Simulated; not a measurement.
# Zr2Br2, a composed functional: a self-consistent calculation at fixed positions

Program: an electronic-structure code (development build), plane waves with its own PAW datasets. The cell is a crystal's, with a point defect. It was generated, and needn't be a real material.

## Input

Lengths are in Å, energies in eV and positions fractional. Keys for the starting density, mixing and convergence are left out.

```yaml
crystal:
  lattice:
    - [-2.892245, 5.978216, 2.988984]
    - [2.949743, 0.035355, 2.975771]
    - [2.970623, 3.021059, 0.014476]
  atoms:
    - { symbol: Zr, position: [0.931528, 0.955085, 0.089302] }
    - { symbol: Br, position: [0.506503, 0.481079, 0.032146] }
    - { symbol: Zr, position: [0.301633, 0.821841, 0.451103] }
    - { symbol: Br, position: [0.694267, 0.24452, 0.568518] }
kpoints:
  mp_grid: { grid: [3, 5, 5], shift: [0.5, 0.0, 0.0] }
magnetization:
  spin_polarized: false
scf:
  occupations: { method: cold, width: 0.0411 }
  lower_state_search: "off"
hamiltonian:
  pseudopotentials: { kind: paw }
  xc: { exchange: { b88: 0.11, slater: 0.89 }, correlation: pbe }
basis:
  ecutwfc: 420
```

## Result

- Free energy: -13441.0427 eV per cell, -3360.2607 eV per atom (its zero depends on the PAW datasets)
- Energy extrapolated to zero smearing: -13441.0427 eV per cell
- Valence electrons: 38
- k-points at the start of the run: 38
- Spin: not polarised

Electrons near each atom are the smooth valence density's integral over a sphere (radii in Å: Zr 1.40, Br 1.40). The spheres may overlap, only waves up to 11 Å⁻¹ are summed, and the values aren't ionic charges.

| Atom | Electrons |
|---|---|
| Zr 1 | 9.67 |
| Br 2 | 6.27 |
| Zr 3 | 9.77 |
| Br 4 | 6.19 |

Long-wave Fourier components of the smooth valence density, as its integral over the cell times exp(-iG·r), in electrons:

| h k l | d, Å | Re | Im |
|---|---|---|---|
| 1 0 0 | 6.833 | -1.75 | 0.24 |
| 1 0 1 | 3.614 | 3.10 | 3.27 |
| 0 1 1 | 3.582 | 3.38 | -5.06 |
| 0 1 0 | 3.574 | 6.19 | 4.07 |
| 1 1 1 | 3.461 | 0.61 | 3.74 |
| 0 0 1 | 3.439 | -0.47 | -4.82 |
| 2 0 0 | 3.416 | -0.17 | 6.45 |
| 1 -1 0 | 3.407 | 0.10 | -1.59 |
| 2 0 1 | 2.996 | 16.3 | -0.28 |
| 1 1 0 | 2.972 | 13.6 | 0.96 |
| 1 -1 -1 | 2.946 | 14.5 | 4.59 |
| 2 1 1 | 2.754 | 6.39 | 4.59 |
| 1 0 -1 | 2.717 | 5.17 | 6.34 |
| 2 -1 0 | 2.703 | 4.38 | 6.42 |

This state isn't known to be the ground state.
